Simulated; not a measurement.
# Y2Rh6B2, PBE with spin-orbit coupling: a self-consistent calculation at fixed positions

Program: an electronic-structure code (development build), plane waves with its own PAW datasets. The cell is strained, with displaced atoms. It was generated, and needn't be a real material.

## Input

Lengths are in Å, energies in eV and positions fractional. Keys for the starting density, mixing and convergence are left out.

```yaml
crystal:
  lattice:
    - [8.199721, 0.00816, -0.042177]
    - [0.00408, 4.084767, -0.04157]
    - [-0.021089, -0.04157, 4.111581]
  atoms:
    - { symbol: "Y", position: [0.993588, 0.02846, 0.996641] }
    - { symbol: "Y", position: [0.489561, 0.018493, 0.039241] }
    - { symbol: Rh, position: [0.007007, 0.515093, 0.477654] }
    - { symbol: Rh, position: [0.49014, 0.515209, 0.52083] }
    - { symbol: Rh, position: [0.257612, 0.010246, 0.529864] }
    - { symbol: Rh, position: [0.746938, 0.000971, 0.486859] }
    - { symbol: Rh, position: [0.252652, 0.493256, 0.003355] }
    - { symbol: Rh, position: [0.740045, 0.467745, 0.969379] }
    - { symbol: B, position: [0.241863, 0.497187, 0.531153] }
    - { symbol: B, position: [0.749633, 0.501042, 0.462419] }
kpoints:
  mp_grid: { grid: [3, 5, 5], shift: [0.5, 0.0, 0.5] }
magnetization:
  noncollinear: true
  spin_orbit: true
scf:
  occupations: { method: fermi_dirac }
hamiltonian:
  pseudopotentials: { kind: paw_fr }
  xc: pbe
basis:
  ecutwfc: 420
```

## Result

- Free energy: -46445.3906 eV per cell, -4644.5391 eV per atom (its zero depends on the PAW datasets)
- Energy extrapolated to zero smearing: -46445.2888 eV per cell
- Valence electrons: 130
- k-points at the start of the run: 38
- Spin: spinor wavefunctions, with every site's spin moment under 0.01 μB

Electrons near each atom are the smooth valence density's integral over a sphere (radii in Å: Y 1.40, Rh 1.40, B 1.15). The spheres may overlap, only waves up to 11 Å⁻¹ are summed, and the values aren't ionic charges.

| Atom | Electrons |
|---|---|
| Y 1 | 9.10 |
| Y 2 | 9.19 |
| Rh 3 | 16.66 |
| Rh 4 | 16.63 |
| Rh 5 | 16.68 |
| Rh 6 | 16.63 |
| Rh 7 | 16.69 |
| Rh 8 | 16.62 |
| B 9 | 3.87 |
| B 10 | 3.53 |

Long-wave Fourier components of the smooth valence density, as its integral over the cell times exp(-iG·r), in electrons:

| h k l | d, Å | Re | Im |
|---|---|---|---|
| 1 0 0 | 8.199 | -2.18 | -1.94 |
| 0 0 1 | 4.111 | -15.8 | 1.82 |
| 2 0 0 | 4.100 | -16.0 | 1.32 |
| 0 1 0 | 4.084 | -15.7 | -3.77 |
| 1 0 -1 | 3.690 | -1.47 | 2.60 |
| 1 0 1 | 3.660 | 1.35 | -1.09 |
| 1 1 0 | 3.658 | 1.27 | 1.25 |
| 1 -1 0 | 3.653 | -1.36 | 1.66 |
| 0 1 -1 | 2.927 | -8.54 | -3.58 |
| 2 0 -1 | 2.918 | -8.05 | 3.38 |
| 2 1 0 | 2.896 | -8.42 | 6.12 |
| 2 -1 0 | 2.891 | -8.27 | -1.39 |
| 2 0 1 | 2.888 | -8.20 | -4.68 |
| 0 1 1 | 2.868 | -7.70 | -6.77 |

This state isn't known to be the ground state.
